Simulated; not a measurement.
# Al2H8Na2, PBE: a self-consistent calculation at fixed positions

Program: an electronic-structure code (development build), plane waves with its own PAW datasets. The cell is strained, with displaced atoms. It was generated, and needn't be a real material.

## Input

Lengths are in Å, energies in eV and positions fractional. Keys for the starting density, mixing and convergence are left out.

```yaml
crystal:
  lattice:
    - [0.00371, 4.902115, 0.001514]
    - [4.902565, 0.00371, 0.004443]
    - [2.448117, 2.451202, -5.542818]
  atoms:
    - { symbol: Al, position: [0.542087, 0.486267, 0.009926] }
    - { symbol: Al, position: [0.246026, 0.772545, 0.497078] }
    - { symbol: H, position: [0.357105, 0.937292, 0.632473] }
    - { symbol: H, position: [0.672417, 0.29821, 0.140457] }
    - { symbol: H, position: [0.031418, 0.431153, 0.67003] }
    - { symbol: H, position: [0.220317, 0.583975, 0.165115] }
    - { symbol: H, position: [0.440553, 0.303831, 0.855277] }
    - { symbol: H, position: [0.066208, 0.979812, 0.357452] }
    - { symbol: H, position: [0.739211, 0.826799, 0.845875] }
    - { symbol: H, position: [0.559809, 0.706434, 0.352631] }
    - { symbol: Na, position: [0.02233, 0.010898, 0.981595] }
    - { symbol: Na, position: [0.739479, 0.222886, 0.503322] }
kpoints:
  mp_grid: { grid: [4, 4, 3], shift: [0.5, 0.5, 0.5] }
magnetization:
  spin_polarized: false
scf:
  occupations: { method: cold, width: 0.0593 }
  lower_state_search: "off"
hamiltonian:
  pseudopotentials: { kind: paw }
  xc: pbe
basis:
  ecutwfc: 420
```

## Result

- Free energy: -4175.4253 eV per cell, -347.9521 eV per atom (its zero depends on the PAW datasets)
- Energy extrapolated to zero smearing: -4175.4253 eV per cell
- Valence electrons: 32
- k-points at the start of the run: 24
- Spin: not polarised

Electrons near each atom are the smooth valence density's integral over a sphere (radii in Å: Al 1.40, H 0.66, Na 1.40). The spheres may overlap, only waves up to 11 Å⁻¹ are summed, and the values aren't ionic charges.

| Atom | Electrons |
|---|---|
| Al 1 | 2.61 |
| Al 2 | 2.51 |
| H 3 | 0.72 |
| H 4 | 0.82 |
| H 5 | 0.68 |
| H 6 | 0.68 |
| H 7 | 0.67 |
| H 8 | 0.72 |
| H 9 | 0.70 |
| H 10 | 0.72 |
| Na 11 | 8.25 |
| Na 12 | 8.28 |

Long-wave Fourier components of the smooth valence density, as the integral over the cell of the density times exp(-iG·r), in electrons:

| h k l | d, Å | Re | Im |
|---|---|---|---|
| 0 0 1 | 5.546 | -0.11 | 0.97 |
| 0 1 0 | 4.487 | 7.39 | -6.22 |
| 1 0 0 | 4.485 | 4.79 | 4.99 |
| 1 0 1 | 4.483 | 5.77 | -5.12 |
| 0 1 1 | 4.481 | 4.39 | 5.79 |
| 1 1 1 | 3.469 | 0.20 | -2.74 |
| 1 -1 0 | 3.464 | -0.08 | 0.02 |
| 0 1 -1 | 2.954 | 3.28 | 3.52 |
| 1 0 -1 | 2.953 | 5.80 | -6.79 |
| 1 0 2 | 2.951 | 4.78 | 6.42 |
| 0 1 2 | 2.949 | 6.35 | -3.86 |
| 1 1 0 | 2.943 | 13.7 | 0.07 |
| 1 -1 1 | 2.939 | 14.3 | -1.04 |
| 1 1 2 | 2.939 | 13.9 | 0.82 |

This state isn't known to be the ground state.
